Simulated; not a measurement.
# Li4Se2O8, a composed functional: a self-consistent calculation at fixed positions

Program: an electronic-structure code (development build), plane waves with its own PAW datasets. The cell is a known structure type with other elements put in, at an estimated volume. It was generated, and needn't be a real material.

## Input

Lengths are in Å, energies in eV and positions fractional. Keys for the starting density, mixing and convergence are left out.

```yaml
crystal:
  lattice:
    - [2.762287, 4.099246, 0.0]
    - [2.762287, -4.099246, 0.0]
    - [0.0, 0.0, -6.231528]
  atoms:
    - { symbol: Li, position: [0.5, 0.5, 0.0] }
    - { symbol: Li, position: [0.5, 0.5, 0.5] }
    - { symbol: Li, position: [0.195, 0.805, 0.75] }
    - { symbol: Li, position: [0.805, 0.195, 0.25] }
    - { symbol: Se, position: [0.857, 0.143, 0.75] }
    - { symbol: Se, position: [0.143, 0.857, 0.25] }
    - { symbol: O, position: [0.246, 0.754, 0.4425] }
    - { symbol: O, position: [0.754, 0.246, 0.9425] }
    - { symbol: O, position: [0.754, 0.246, 0.5575] }
    - { symbol: O, position: [0.246, 0.754, 0.0575] }
    - { symbol: O, position: [0.7354, 0.8134, 0.75] }
    - { symbol: O, position: [0.2646, 0.1866, 0.25] }
    - { symbol: O, position: [0.8134, 0.7354, 0.25] }
    - { symbol: O, position: [0.1866, 0.2646, 0.75] }
kpoints:
  mp_grid: { grid: [4, 4, 3], shift: [0.5, 0.5, 0.0] }
magnetization:
  spin_polarized: false
scf:
  occupations: { method: fermi_dirac }
  lower_state_search: "off"
hamiltonian:
  pseudopotentials: { kind: paw }
  xc: { exchange: r2scan, correlation: pbe }
total_charge: -1
basis:
  ecutwfc: 500
```

## Result

- Free energy: -16308.0138 eV per cell, -1164.8581 eV per atom (its zero depends on the PAW datasets)
- Energy extrapolated to zero smearing: -16307.9883 eV per cell
- Valence electrons: 93
- k-points at the start of the run: 12
- Spin: not polarised

Electrons near each atom are the smooth valence density's integral over a sphere (radii in Å: Li 1.40, Se 1.40, O 0.95). The spheres may overlap, only waves up to 11 Å⁻¹ are summed, and the values aren't ionic charges.

| Atom | Electrons |
|---|---|
| Li 1 | 3.02 |
| Li 2 | 3.02 |
| Li 3 | 3.16 |
| Li 4 | 3.16 |
| Se 5 | 21.59 |
| Se 6 | 21.59 |
| O 7 | 6.23 |
| O 8 | 6.23 |
| O 9 | 6.23 |
| O 10 | 6.23 |
| O 11 | 6.12 |
| O 12 | 6.12 |
| O 13 | 6.12 |
| O 14 | 6.12 |

Long-wave Fourier components of the smooth valence density, as its integral over the cell times exp(-iG·r), in electrons:

| h k l | d, Å | Re | Im |
|---|---|---|---|
| 0 1 0 | 4.582 | 16.8 | 0.00 |
| 1 0 0 | 4.582 | 16.8 | 0.00 |
| 1 -1 0 | 4.099 | -6.95 | 0.00 |
| 0 1 1 | 3.691 | 22.4 | 0.00 |
| 0 1 -1 | 3.691 | -22.4 | 0.00 |
| 1 0 1 | 3.691 | -22.4 | 0.00 |
| 1 0 -1 | 3.691 | 22.4 | 0.00 |
| 1 -1 1 | 3.425 | -29.0 | 0.00 |
| 1 -1 -1 | 3.425 | 29.0 | 0.00 |
| 0 0 2 | 3.116 | -25.8 | 0.00 |
| 1 1 0 | 2.762 | 27.7 | 0.00 |
| 0 1 2 | 2.576 | -18.6 | 0.00 |
| 0 1 -2 | 2.576 | -18.6 | 0.00 |
| 1 0 2 | 2.576 | -18.6 | 0.00 |

This state isn't known to be the ground state.
